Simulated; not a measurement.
# TlCs2F6Bi, PBE: a self-consistent calculation at fixed positions

Program: an electronic-structure code (development build), plane waves with its own PAW datasets. The cell is strained, with displaced atoms. It was generated, and needn't be a real material.

## Input

Lengths are in Å, energies in eV and positions fractional. Keys for the starting density, mixing and convergence are left out.

```yaml
crystal:
  lattice:
    - [0.005216, 4.899215, 4.857908]
    - [4.916589, 0.033277, 4.829847]
    - [4.937396, 4.89196, 0.01247]
  atoms:
    - { symbol: Tl, position: [0.531338, 0.427817, 0.532473] }
    - { symbol: Cs, position: [0.247006, 0.248542, 0.255773] }
    - { symbol: Cs, position: [0.791983, 0.728473, 0.727744] }
    - { symbol: F, position: [0.78149, 0.248308, 0.219044] }
    - { symbol: F, position: [0.269276, 0.768873, 0.19385] }
    - { symbol: F, position: [0.204302, 0.789194, 0.748846] }
    - { symbol: F, position: [0.768705, 0.247235, 0.745534] }
    - { symbol: F, position: [0.234478, 0.282082, 0.734378] }
    - { symbol: F, position: [0.767813, 0.776184, 0.240237] }
    - { symbol: Bi, position: [0.083591, 0.971754, 0.967482] }
kpoints:
  mp_grid: { grid: [3, 3, 3], shift: [0.0, 0.0, 0.5] }
magnetization:
  spin_polarized: false
scf:
  occupations: { method: cold, width: 0.0163 }
  lower_state_search: "off"
hamiltonian:
  pseudopotentials: { kind: paw }
  xc: pbe
basis:
  ecutwfc: 420
```

## Result

- Free energy: -40038.3521 eV per cell, -4003.8352 eV per atom (its zero depends on the PAW datasets)
- Energy extrapolated to zero smearing: -40038.3521 eV per cell
- Valence electrons: 88
- k-points at the start of the run: 14
- Spin: not polarised

Electrons near each atom are the smooth valence density's integral over a sphere (radii in Å: Tl 1.40, Cs 1.40, F 0.96, Bi 1.40). The spheres may overlap, only waves up to 11 Å⁻¹ are summed, and the values aren't ionic charges.

| Atom | Electrons |
|---|---|
| Tl 1 | 11.29 |
| Cs 2 | 6.68 |
| Cs 3 | 6.68 |
| F 4 | 6.64 |
| F 5 | 6.72 |
| F 6 | 6.71 |
| F 7 | 6.67 |
| F 8 | 6.70 |
| F 9 | 6.62 |
| Bi 10 | 12.75 |

Long-wave Fourier components of the smooth valence density, as its integral over the cell times exp(-iG·r), in electrons:

| h k l | d, Å | Re | Im |
|---|---|---|---|
| 1 1 1 | 5.654 | 3.63 | -2.29 |
| 1 0 0 | 5.647 | 6.26 | -3.64 |
| 0 0 1 | 5.635 | 3.25 | 4.84 |
| 0 1 0 | 5.603 | 3.68 | -2.84 |
| 0 1 1 | 4.924 | 22.0 | 5.78 |
| 1 0 1 | 4.879 | 21.3 | -4.54 |
| 1 1 0 | 4.838 | 21.7 | -1.41 |
| 1 1 2 | 3.475 | 13.3 | -4.52 |
| 1 -1 0 | 3.457 | 9.53 | -10.8 |
| 1 0 -1 | 3.457 | 10.2 | -9.06 |
| 2 1 1 | 3.450 | 10.6 | -4.17 |
| 1 2 1 | 3.445 | 12.3 | 8.73 |
| 0 1 -1 | 3.421 | 11.7 | 7.86 |
| 0 1 2 | 2.967 | -0.01 | 4.87 |

This state isn't known to be the ground state.
